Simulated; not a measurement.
# O6Cr2, PBE: a self-consistent calculation at fixed positions

Program: an electronic-structure code (development build), plane waves with its own PAW datasets. The cell is strained, with displaced atoms. It was generated, and needn't be a real material.

## Input

Lengths are in Å, energies in eV and positions fractional. Keys for the starting density, mixing and convergence are left out.

```yaml
crystal:
  lattice:
    - [2.40612495, 4.29331104, 0.00085188]
    - [2.3994985, -4.28960249, -0.00198461]
    - [0.00135837, -0.0019037, -5.7608653]
  atoms:
    - { symbol: O, position: [0.14153706, 0.46577209, 0.75255633] }
    - { symbol: O, position: [0.46059608, 0.13842868, 0.25132918] }
    - { symbol: Cr, position: [0.89650671, 0.11318246, 0.74211085] }
    - { symbol: Cr, position: [0.09583726, 0.897824, 0.2486501] }
    - { symbol: O, position: [0.88941242, 0.88641156, 0.0053637] }
    - { symbol: O, position: [0.87956279, 0.89399313, 0.50273027] }
    - { symbol: O, position: [0.65085812, 0.20015878, 0.74838792] }
    - { symbol: O, position: [0.21216442, 0.64186634, 0.25169993] }
kpoints:
  mp_grid: { grid: [4, 4, 3], shift: [0.5, 0.0, 0.0] }
magnetization:
  spin_polarized: false
scf:
  occupations: { method: fermi_dirac }
  lower_state_search: "off"
hamiltonian:
  pseudopotentials: { kind: paw }
  xc: pbe
basis:
  ecutwfc: 420
```

## Result

- Free energy: -10155.4665 eV per cell, -1269.4333 eV per atom (its zero depends on the PAW datasets)
- Energy extrapolated to zero smearing: -10155.4652 eV per cell
- Valence electrons: 64
- k-points at the start of the run: 24
- Spin: not polarised

Electrons near each atom are the smooth valence density's integral over a sphere (radii in Å: O 0.95, Cr 1.40). The spheres may overlap, only waves up to 11 Å⁻¹ are summed, and the values aren't ionic charges.

| Atom | Electrons |
|---|---|
| O 1 | 5.78 |
| O 2 | 5.70 |
| Cr 3 | 17.26 |
| Cr 4 | 16.46 |
| O 5 | 5.70 |
| O 6 | 5.73 |
| O 7 | 5.85 |
| O 8 | 5.59 |

Long-wave Fourier components of the smooth valence density, as its integral over the cell times exp(-iG·r), in electrons:

| h k l | d, Å | Re | Im |
|---|---|---|---|
| 0 0 1 | 5.761 | -0.56 | -0.16 |
| 1 -1 0 | 4.292 | 1.95 | 1.35 |
| 1 0 0 | 4.196 | 21.7 | 1.19 |
| 0 1 0 | 4.190 | 21.4 | 0.11 |
| 1 -1 -1 | 3.443 | 24.1 | 0.45 |
| 1 -1 1 | 3.440 | -24.1 | -2.47 |
| 1 0 1 | 3.392 | -17.4 | 2.75 |
| 1 0 -1 | 3.392 | 17.4 | -3.96 |
| 0 1 1 | 3.390 | 17.4 | -3.18 |
| 0 1 -1 | 3.388 | -18.5 | 4.29 |
| 0 0 2 | 2.880 | -26.3 | -1.31 |
| 2 -1 0 | 2.460 | 5.81 | 13.3 |
| 1 -2 0 | 2.457 | 5.38 | -14.3 |
| 1 1 0 | 2.403 | 15.3 | 17.4 |

This state isn't known to be the ground state.
